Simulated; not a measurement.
# Na2As4In2Eu4, r2SCAN: a self-consistent calculation at fixed positions

Program: an electronic-structure code (development build), plane waves with its own PAW datasets. The cell is a known structure type with other elements put in, at an estimated volume. It was generated, and needn't be a real material.

## Input

Lengths are in Å, energies in eV and positions fractional. Keys for the starting density, mixing and convergence are left out.

```yaml
crystal:
  lattice:
    - [0.0, 0.0, 6.608449]
    - [6.596758, 0.0, 0.0]
    - [3.298379, 7.447403, -3.304225]
  atoms:
    - { symbol: Na, position: [0.25, 0.0, 0.0] }
    - { symbol: Na, position: [0.75, 0.0, 0.0] }
    - { symbol: As, position: [0.60102, 0.61508, 0.20204] }
    - { symbol: As, position: [0.39898, 0.38492, 0.79796] }
    - { symbol: As, position: [0.89898, 0.81712, 0.79796] }
    - { symbol: As, position: [0.10102, 0.18288, 0.20204] }
    - { symbol: In, position: [0.75, 0.5, 0.0] }
    - { symbol: In, position: [0.25, 0.5, 0.0] }
    - { symbol: Eu, position: [0.8239, 0.41513, 0.6478] }
    - { symbol: Eu, position: [0.1761, 0.58487, 0.3522] }
    - { symbol: Eu, position: [0.6761, 0.06293, 0.3522] }
    - { symbol: Eu, position: [0.3239, 0.93707, 0.6478] }
kpoints:
  mp_grid: { grid: [3, 3, 3], shift: [0.0, 0.0, 0.0] }
magnetization:
  spin_polarized: false
scf:
  occupations: { method: gaussian, width: 0.0426 }
  lower_state_search: standard
hamiltonian:
  pseudopotentials: { kind: paw }
  xc: r2scan
basis:
  ecutwfc: 500
```

## Result

- Free energy: -68755.8203 eV per cell, -5729.6517 eV per atom (its zero depends on the PAW datasets)
- Energy extrapolated to zero smearing: -68755.8005 eV per cell
- Valence electrons: 172
- k-points at the start of the run: 8
- Spin: not polarised

Electrons near each atom are the smooth valence density's integral over a sphere (radii in Å: Na 1.40, As 1.40, In 1.40, Eu 1.40). The spheres may overlap, only waves up to 11 Å⁻¹ are summed, and the values aren't ionic charges.

| Atom | Electrons |
|---|---|
| Na 1 | 8.39 |
| Na 2 | 8.39 |
| As 3 | 14.11 |
| As 4 | 14.11 |
| As 5 | 14.11 |
| As 6 | 14.11 |
| In 7 | 11.65 |
| In 8 | 11.65 |
| Eu 9 | 14.68 |
| Eu 10 | 14.68 |
| Eu 11 | 14.68 |
| Eu 12 | 14.68 |

Long-wave Fourier components of the smooth valence density, as its integral over the cell times exp(-iG·r), in electrons:

| h k l | d, Å | Re | Im |
|---|---|---|---|
| 0 0 1 | 7.447 | 20.3 | 0.00 |
| 0 1 0 | 6.032 | -13.4 | 0.00 |
| 0 1 1 | 6.032 | -13.4 | 0.00 |
| 0 1 2 | 3.967 | -3.73 | 0.00 |
| 0 1 -1 | 3.967 | -3.73 | 0.00 |
| 1 1 -1 | 3.956 | 6.51 | 0.00 |
| 1 -1 -2 | 3.956 | -6.51 | 0.00 |
| 1 1 1 | 3.956 | -6.51 | 0.00 |
| 1 -1 0 | 3.956 | 6.51 | 0.00 |
| 0 0 2 | 3.724 | -18.2 | 0.00 |
| 2 0 -1 | 3.304 | 54.2 | 0.00 |
| 0 2 1 | 3.298 | -49.9 | 0.00 |
| 2 0 0 | 3.020 | -39.5 | 0.00 |
| 2 0 -2 | 3.020 | -39.5 | 0.00 |

This state isn't known to be the ground state.
